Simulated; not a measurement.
# NiO2H2, a composed functional: a self-consistent calculation at fixed positions

Program: an electronic-structure code (development build), plane waves with its own PAW datasets. The cell is strained, with displaced atoms. It was generated, and needn't be a real material.

## Input

Lengths are in Å, energies in eV and positions fractional. Keys for the starting density, mixing and convergence are left out.

```yaml
crystal:
  lattice:
    - [3.140318, 0.002316, -0.016118]
    - [-1.568153, 2.729173, 0.031271]
    - [-0.023743, 0.039483, 4.572823]
  atoms:
    - { symbol: Ni, position: [0.011729, 0.042888, 0.013495], spin: 2.0 }
    - { symbol: O, position: [0.303205, 0.664964, 0.259209], spin: 0.0 }
    - { symbol: O, position: [0.682328, 0.348234, 0.785735], spin: 0.0 }
    - { symbol: H, position: [0.384555, 0.664441, 0.423941], spin: 0.0 }
    - { symbol: H, position: [0.654258, 0.349452, 0.555337], spin: 0.0 }
kpoints:
  mp_grid: { grid: [4, 4, 2], shift: [0, 0, 0] }
magnetization:
  spin_polarized: true
scf:
  occupations: { method: fermi_dirac, width: 0.0447 }
hamiltonian:
  pseudopotentials: { kind: paw }
  xc:
    exchange: pbe
    correlation: pbe
    exx: { coeff: 0.247, omega: 0.27 }
basis:
  ecutwfc: 420
```

## Result

The hybrid ran on the mesh above. Its free energy and density were then corrected to a 7×7×4 mesh, by adding the change that a PBE run showed between the two meshes.

- Free energy: -7003.4787 eV per cell, -1400.6957 eV per atom (its zero depends on the PAW datasets)
- Valence electrons: 32
- k-points at the start of the run: 20
- Spin: collinear
- Total spin moment of the cell: about 2.0 μB

Electrons near each atom are the smooth valence density's integral over a sphere (radii in Å: Ni 1.38, O 0.95, H 0.66). The spheres may overlap, only waves up to 11 Å⁻¹ are summed, and the values aren't ionic charges. The spin moments are the program's own, from other spheres that don't overlap.

| Atom | Electrons | Spin moment, μB |
|---|---|---|
| Ni 1 | 17.46 | 1.72 |
| O 2 | 6.07 | 0.03 |
| O 3 | 5.82 | 0.07 |
| H 4 | 1.66 | 0.00 |
| H 5 | 0.85 | 0.00 |

Long-wave Fourier components of the smooth valence density, as its integral over the cell times exp(-iG·r), in electrons:

| h k l | d, Å | Re | Im |
|---|---|---|---|
| 0 0 1 | 4.572 | 15.1 | -1.54 |
| 0 1 0 | 2.730 | 7.26 | -3.14 |
| 1 0 0 | 2.724 | 9.05 | -1.10 |
| 1 -1 0 | 2.720 | 7.46 | 2.17 |
| 0 1 1 | 2.362 | 17.6 | -5.15 |
| 1 -1 -1 | 2.356 | 5.00 | 1.80 |
| 1 0 -1 | 2.341 | 18.9 | 1.22 |
| 1 0 1 | 2.340 | 4.77 | -1.13 |
| 0 1 -1 | 2.326 | 5.20 | -2.89 |
| 1 -1 1 | 2.320 | 17.8 | 1.00 |
| 0 0 2 | 2.286 | 4.94 | 0.15 |
| 0 1 2 | 1.768 | 11.1 | -5.19 |
| 1 -1 -2 | 1.765 | 11.2 | 4.11 |
| 1 0 -2 | 1.752 | 11.1 | 1.90 |

This state isn't known to be the ground state.
